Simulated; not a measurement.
# Re, r2SCAN: a self-consistent calculation at fixed positions

Program: an electronic-structure code (development build), plane waves with its own PAW datasets. The system is an isolated atom, molecule or cluster in a periodic box.

## Input

Lengths are in Å, energies in eV and positions fractional. Keys for the starting density, mixing and convergence are left out.

```yaml
crystal:
  lattice:
    - [7.830457, 0.0, 0.0]
    - [0.0, 7.830457, 0.0]
    - [0.0, 0.0, 7.830457]
  atoms:
    - { symbol: Re, position: [0.5, 0.5, 0.5], spin: 5.0 }
kpoints:
  mp_grid: { grid: [1, 1, 1], shift: [0.0, 0.0, 0.0] }
magnetization:
  spin_polarized: true
scf:
  occupations: { method: fermi_dirac }
hamiltonian:
  pseudopotentials: { kind: paw }
  xc: r2scan
basis:
  ecutwfc: 500
```

## Result

- Free energy: -10873.3461 eV per cell, -10873.3461 eV per atom (its zero depends on the PAW datasets)
- Energy extrapolated to zero smearing: -10873.3460 eV per cell
- Valence electrons: 15
- k-points at the start of the run: 1
- Spin: collinear
- Total spin moment of the cell: about 5.0 μB

Electrons near each atom are the smooth valence density's integral over a sphere (radii in Å: Re 1.40). The spheres may overlap, only waves up to 11 Å⁻¹ are summed, and the values aren't ionic charges. The spin moments are the program's own, from other spheres that don't overlap.

| Atom | Electrons | Spin moment, μB |
|---|---|---|
| Re 1 | 12.91 | 5.02 |

Long-wave Fourier components of the smooth valence density, as its integral over the cell times exp(-iG·r), in electrons:

| h k l | d, Å | Re | Im |
|---|---|---|---|
| 0 0 1 | 7.830 | -13.5 | 0.00 |
| 0 1 0 | 7.830 | -13.5 | 0.00 |
| 1 0 0 | 7.830 | -13.5 | 0.00 |
| 0 1 1 | 5.537 | 12.2 | 0.00 |
| 0 1 -1 | 5.537 | 12.2 | 0.00 |
| 1 0 1 | 5.537 | 12.2 | 0.00 |
| 1 0 -1 | 5.537 | 12.2 | 0.00 |
| 1 1 0 | 5.537 | 12.2 | 0.00 |
| 1 -1 0 | 5.537 | 12.2 | 0.00 |
| 1 1 1 | 4.521 | -11.1 | 0.00 |
| 1 1 -1 | 4.521 | -11.1 | 0.00 |
| 1 -1 1 | 4.521 | -11.1 | 0.00 |
| 1 -1 -1 | 4.521 | -11.1 | 0.00 |
| 0 0 2 | 3.915 | 10.2 | 0.00 |

This state isn't known to be the ground state.
